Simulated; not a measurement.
# ZrTiN2, HSE06: a self-consistent calculation at fixed positions

Program: an electronic-structure code (development build), plane waves with its own PAW datasets. The cell is a known structure type with other elements put in, at an estimated volume. It was generated, and needn't be a real material.

## Input

Lengths are in Å, energies in eV and positions fractional. Keys for the starting density, mixing and convergence are left out.

```yaml
crystal:
  lattice:
    - [3.16591275, 0.0, 0.0]
    - [-1.58295588, 2.74176542, 0.0]
    - [0.0, -1.82783996, 5.86811371]
  atoms:
    - { symbol: Zr, position: [0.5, 0.0, 0.5], spin: 0.0 }
    - { symbol: Ti, position: [0.0, 0.0, 0.0], spin: 1.0 }
    - { symbol: "N", position: [0.119, 0.238, 0.357], spin: 0.0 }
    - { symbol: "N", position: [0.881, 0.762, 0.643], spin: 0.0 }
kpoints:
  mp_grid: { grid: [7, 7, 3], shift: [0, 0, 0] }
magnetization:
  spin_polarized: true
scf:
  occupations: { method: fermi_dirac }
hamiltonian:
  pseudopotentials: { kind: paw }
  xc: hse06
basis:
  ecutwfc: 420
```

## Result

- Free energy: -7454.9276 eV per cell, -1863.7319 eV per atom (its zero depends on the PAW datasets)
- Energy extrapolated to zero smearing: -7454.9140 eV per cell
- Valence electrons: 34
- k-points at the start of the run: 44
- Spin: collinear, with every site's spin moment under 0.01 μB

Electrons near each atom are the smooth valence density's integral over a sphere (radii in Å: Zr 1.40, Ti 1.40, N 1.02). The spheres may overlap, only waves up to 11 Å⁻¹ are summed, and the values aren't ionic charges.

| Atom | Electrons |
|---|---|
| Zr 1 | 11.26 |
| Ti 2 | 10.76 |
| N 3 | 5.22 |
| N 4 | 5.22 |

Long-wave Fourier components of the smooth valence density, as its integral over the cell times exp(-iG·r), in electrons:

| h k l | d, Å | Re | Im |
|---|---|---|---|
| 0 0 1 | 5.868 | -5.26 | 0.00 |
| 0 0 2 | 2.934 | 11.2 | 0.00 |
| 1 0 0 | 2.709 | 6.11 | 0.00 |
| 1 -1 0 | 2.709 | 6.11 | 0.00 |
| 0 1 -1 | 2.709 | 6.11 | 0.00 |
| 0 1 0 | 2.618 | 11.8 | 0.00 |
| 1 0 -1 | 2.618 | 11.8 | 0.00 |
| 1 -1 1 | 2.618 | 11.8 | 0.00 |
| 0 1 -2 | 2.327 | 4.54 | 0.00 |
| 1 0 1 | 2.327 | 4.54 | 0.00 |
| 1 -1 -1 | 2.327 | 4.54 | 0.00 |
| 0 1 1 | 2.163 | -2.52 | 0.00 |
| 1 0 -2 | 2.163 | -2.52 | 0.00 |
| 1 -1 2 | 2.163 | -2.52 | 0.00 |

This state isn't known to be the ground state. A hybrid can settle in a wrong state on a partly filled d or f shell, so these values are doubtful.
